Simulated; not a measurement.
# Li2SnCu, a composed functional: a self-consistent calculation at fixed positions

Program: an electronic-structure code (development build), plane waves with its own PAW datasets. The cell matches entry 1525056 of the Crystallography Open Database, at 1.036 times its volume per atom.

## Input

Lengths are in Å, energies in eV and positions fractional. Keys for the starting density, mixing and convergence are left out.

```yaml
crystal:
  lattice:
    - [0.0, 3.178707, 3.178707]
    - [3.178707, 0.0, 3.178707]
    - [3.178707, 3.178707, 0.0]
  atoms:
    - { symbol: Li, position: [0.5, 0.5, 0.5] }
    - { symbol: Sn, position: [0.0, 0.0, 0.0] }
    - { symbol: Cu, position: [0.75, 0.75, 0.75] }
    - { symbol: Li, position: [0.25, 0.25, 0.25] }
kpoints:
  mp_grid: { grid: [5, 5, 5], shift: [0.0, 0.0, 0.0] }
magnetization:
  spin_polarized: false
scf:
  occupations: { method: fermi_dirac, width: 0.096 }
  lower_state_search: "off"
hamiltonian:
  pseudopotentials: { kind: paw }
  xc:
    exchange: { pbe: { weight: 1.0, kappa: 1.057, mu: 0.1427 } }
    correlation: lyp
basis:
  ecutwfc: 420
```

## Result

- Free energy: -12957.0617 eV per cell, -3239.2654 eV per atom (its zero depends on the PAW datasets)
- Energy extrapolated to zero smearing: -12957.0432 eV per cell
- Valence electrons: 39
- k-points at the start of the run: 10
- Spin: not polarised

Electrons near each atom are the smooth valence density's integral over a sphere (radii in Å: Li 1.40, Sn 1.40, Cu 1.40). The spheres may overlap, only waves up to 11 Å⁻¹ are summed, and the values aren't ionic charges.

| Atom | Electrons |
|---|---|
| Li 1 | 2.71 |
| Sn 2 | 12.37 |
| Cu 3 | 18.48 |
| Li 4 | 2.85 |

Long-wave Fourier components of the smooth valence density, as its integral over the cell times exp(-iG·r), in electrons:

| h k l | d, Å | Re | Im |
|---|---|---|---|
| 0 0 1 | 3.671 | 7.47 | 13.7 |
| 0 1 0 | 3.671 | 7.47 | 13.7 |
| 1 0 0 | 3.671 | 7.47 | 13.7 |
| 1 1 1 | 3.671 | 7.47 | -13.7 |
| 0 1 1 | 3.179 | -6.37 | 0.00 |
| 1 0 1 | 3.179 | -6.37 | 0.00 |
| 1 1 0 | 3.179 | -6.37 | 0.00 |
| 0 1 -1 | 2.248 | 21.5 | 0.00 |
| 1 0 -1 | 2.248 | 21.5 | 0.00 |
| 1 1 2 | 2.248 | 21.5 | 0.00 |
| 1 2 1 | 2.248 | 21.5 | 0.00 |
| 1 -1 0 | 2.248 | 21.5 | 0.00 |
| 2 1 1 | 2.248 | 21.5 | 0.00 |
| 0 1 2 | 1.917 | 3.42 | -9.49 |

This state isn't known to be the ground state.
